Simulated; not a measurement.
# Ir2B2Y, a composed functional: a self-consistent calculation at fixed positions

Program: an electronic-structure code (development build), plane waves with its own PAW datasets. The cell is a known structure type with other elements put in, at an estimated volume. It was generated, and needn't be a real material.

## Input

Lengths are in Å, energies in eV and positions fractional. Keys for the starting density, mixing and convergence are left out.

```yaml
crystal:
  lattice:
    - [0.0, 3.73977006, 0.0]
    - [3.73977006, 0.0, 0.0]
    - [1.86988554, 1.86988554, -4.89644435]
  atoms:
    - { symbol: Ir, position: [0.75, 0.25, 0.5] }
    - { symbol: Ir, position: [0.25, 0.75, 0.5] }
    - { symbol: B, position: [0.378, 0.378, 0.244] }
    - { symbol: B, position: [0.622, 0.622, 0.756] }
    - { symbol: "Y", position: [0.0, 0.0, 0.0] }
kpoints:
  mp_grid: { grid: [3, 3, 2], shift: [0, 0, 0] }
magnetization:
  spin_polarized: false
scf:
  occupations: { method: fermi_dirac }
hamiltonian:
  pseudopotentials: { kind: paw }
  xc:
    exchange: pbe
    correlation: pbe
    exx: { coeff: 0.363, omega: 0.288 }
basis:
  ecutwfc: 420
```

## Result

The hybrid ran on the mesh above. Its free energy and density were then corrected to a 5×5×4 mesh, by adding the change that a PBE run showed between the two meshes.

- Free energy: -28043.4366 eV per cell, -5608.6873 eV per atom (its zero depends on the PAW datasets)
- Valence electrons: 51
- k-points at the start of the run: 8
- Spin: not polarised

Electrons near each atom are the smooth valence density's integral over a sphere (radii in Å: Ir 1.40, B 1.15, Y 1.40). The spheres may overlap, only waves up to 11 Å⁻¹ are summed, and the values aren't ionic charges.

| Atom | Electrons |
|---|---|
| Ir 1 | 16.45 |
| Ir 2 | 16.45 |
| B 3 | 2.84 |
| B 4 | 2.84 |
| Y 5 | 8.87 |

Long-wave Fourier components of the smooth valence density, as its integral over the cell times exp(-iG·r), in electrons:

| h k l | d, Å | Re | Im |
|---|---|---|---|
| 0 0 1 | 4.896 | -19.5 | 0.00 |
| 0 1 0 | 3.494 | 3.75 | 0.00 |
| 0 1 1 | 3.494 | 3.75 | 0.00 |
| 1 0 0 | 3.494 | 3.75 | 0.00 |
| 1 0 1 | 3.494 | 3.75 | 0.00 |
| 1 -1 0 | 2.644 | -10.7 | 0.00 |
| 1 1 1 | 2.644 | -10.7 | 0.00 |
| 0 1 2 | 2.459 | 5.17 | 0.00 |
| 0 1 -1 | 2.459 | 5.18 | 0.00 |
| 1 0 2 | 2.459 | 5.17 | 0.00 |
| 1 0 -1 | 2.459 | 5.18 | 0.00 |
| 0 0 2 | 2.448 | 17.7 | 0.00 |
| 1 1 0 | 2.327 | 18.3 | 0.00 |
| 1 1 2 | 2.327 | 18.3 | 0.00 |

This state isn't known to be the ground state.
